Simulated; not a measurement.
# AgAsSe2, r2SCAN: a self-consistent calculation at fixed positions

Program: an electronic-structure code (development build), plane waves with its own PAW datasets. The cell matches entry 1509200 of the Crystallography Open Database, at 1.002 times its volume per atom.

## Input

Lengths are in Å, energies in eV and positions fractional. Keys for the starting density, mixing and convergence are left out.

```yaml
crystal:
  lattice:
    - [3.917889, 0.0, 0.0]
    - [-1.958944, 3.392992, 0.0]
    - [-1.958944, 1.130994, 6.797011]
  atoms:
    - { symbol: Ag, position: [0.5, 0.5, 0.5] }
    - { symbol: As, position: [0.0, 0.0, 0.0] }
    - { symbol: Se, position: [0.26, 0.74, 0.78] }
    - { symbol: Se, position: [0.74, 0.26, 0.22] }
kpoints:
  mp_grid: { grid: [5, 5, 3], shift: [0.5, 0.5, 0.0] }
magnetization:
  spin_polarized: false
scf:
  occupations: { method: fermi_dirac, width: 0.0528 }
  lower_state_search: "off"
hamiltonian:
  pseudopotentials: { kind: paw }
  xc: r2scan
basis:
  ecutwfc: 500
```

## Result

- Free energy: -23425.0449 eV per cell, -5856.2612 eV per atom (its zero depends on the PAW datasets)
- Energy extrapolated to zero smearing: -23425.0449 eV per cell
- Valence electrons: 66
- k-points at the start of the run: 24
- Spin: not polarised

Electrons near each atom are the smooth valence density's integral over a sphere (radii in Å: Ag 1.40, As 1.40, Se 1.40). The spheres may overlap, only waves up to 11 Å⁻¹ are summed, and the values aren't ionic charges.

| Atom | Electrons |
|---|---|
| Ag 1 | 17.82 |
| As 2 | 13.77 |
| Se 3 | 14.98 |
| Se 4 | 14.98 |

Long-wave Fourier components of the smooth valence density, as its integral over the cell times exp(-iG·r), in electrons:

| h k l | d, Å | Re | Im |
|---|---|---|---|
| 0 0 1 | 6.797 | 1.71 | 0.00 |
| 0 0 2 | 3.398 | 2.63 | 0.00 |
| 0 1 0 | 3.347 | -4.43 | 0.00 |
| 1 0 0 | 3.347 | -4.43 | 0.00 |
| 1 -1 -1 | 3.347 | -4.44 | 0.00 |
| 0 1 1 | 3.219 | 1.11 | 0.00 |
| 1 -1 0 | 3.219 | 1.11 | 0.00 |
| 1 0 -1 | 3.219 | 1.11 | 0.00 |
| 0 1 -1 | 2.825 | 41.9 | 0.00 |
| 1 0 1 | 2.825 | 41.9 | 0.00 |
| 1 -1 -2 | 2.825 | 41.9 | 0.00 |
| 0 1 2 | 2.608 | -8.40 | 0.00 |
| 1 0 -2 | 2.608 | -8.40 | 0.00 |
| 1 -1 1 | 2.608 | -8.41 | 0.00 |

This state isn't known to be the ground state.
